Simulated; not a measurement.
# F3KMnO, a composed functional: a self-consistent calculation at fixed positions

Program: an electronic-structure code (development build), plane waves with its own PAW datasets. The cell is a crystal's, with a point defect. It was generated, and needn't be a real material.

## Input

Lengths are in Å, energies in eV and positions fractional. Keys for the starting density, mixing and convergence are left out.

```yaml
crystal:
  lattice:
    - [4.328454, -0.011572, -0.008686]
    - [-0.011572, 4.326727, 0.010027]
    - [-0.008686, 0.010027, 4.323804]
  atoms:
    - { symbol: F, position: [0.511519, 0.013238, 0.00359] }
    - { symbol: F, position: [0.004933, 0.500585, 0.016138] }
    - { symbol: F, position: [0.008986, 0.994044, 0.510682] }
    - { symbol: K, position: [0.486184, 0.510891, 0.519277] }
    - { symbol: Mn, position: [0.031912, 0.986421, 0.002964], spin: 4.5 }
    - { symbol: O, position: [0.991248, 0.661167, 0.801097] }
kpoints:
  mp_grid: { grid: [4, 4, 4], shift: [0, 0, 0] }
magnetization:
  spin_polarized: true
scf:
  occupations: { method: fermi_dirac }
hamiltonian:
  pseudopotentials: { kind: paw }
  xc:
    exchange: pbe
    correlation: pbe
    exx: { coeff: 0.217, omega: 0.117 }
basis:
  ecutwfc: 420
```

## Result

- Free energy: -8423.6988 eV per cell, -1403.9498 eV per atom (its zero depends on the PAW datasets)
- Energy extrapolated to zero smearing: -8423.6988 eV per cell
- Valence electrons: 51
- k-points at the start of the run: 36
- Spin: collinear
- Total spin moment of the cell: about 5.0 μB

Electrons near each atom are the smooth valence density's integral over a sphere (radii in Å: F 0.96, K 1.40, Mn 1.40, O 0.95). The spheres may overlap, only waves up to 11 Å⁻¹ are summed, and the values aren't ionic charges. The spin moments are the program's own, from other spheres that don't overlap.

| Atom | Electrons | Spin moment, μB |
|---|---|---|
| F 1 | 6.74 | 0.07 |
| F 2 | 7.42 | 0.04 |
| F 3 | 6.77 | 0.06 |
| K 4 | 7.85 | 0.00 |
| Mn 5 | 15.11 | 3.52 |
| O 6 | 6.69 | 0.07 |

Long-wave Fourier components of the smooth valence density, as its integral over the cell times exp(-iG·r), in electrons:

| h k l | d, Å | Re | Im |
|---|---|---|---|
| 1 0 0 | 4.328 | 16.7 | -2.78 |
| 0 1 0 | 4.327 | 9.53 | 5.67 |
| 0 0 1 | 4.324 | 13.3 | 5.21 |
| 1 -1 0 | 3.068 | 7.59 | -6.54 |
| 0 1 1 | 3.066 | 5.80 | -1.18 |
| 1 0 -1 | 3.065 | 11.1 | -4.39 |
| 1 0 1 | 3.053 | 10.6 | 2.36 |
| 1 1 0 | 3.052 | 7.66 | 3.50 |
| 0 1 -1 | 3.051 | 13.3 | 3.29 |
| 1 -1 -1 | 2.510 | -13.5 | -3.30 |
| 1 -1 1 | 2.495 | -7.11 | -4.20 |
| 1 1 1 | 2.494 | -13.1 | 0.05 |
| 1 1 -1 | 2.493 | -7.08 | 1.67 |
| 2 0 0 | 2.164 | 27.0 | -3.68 |

This state isn't known to be the ground state.
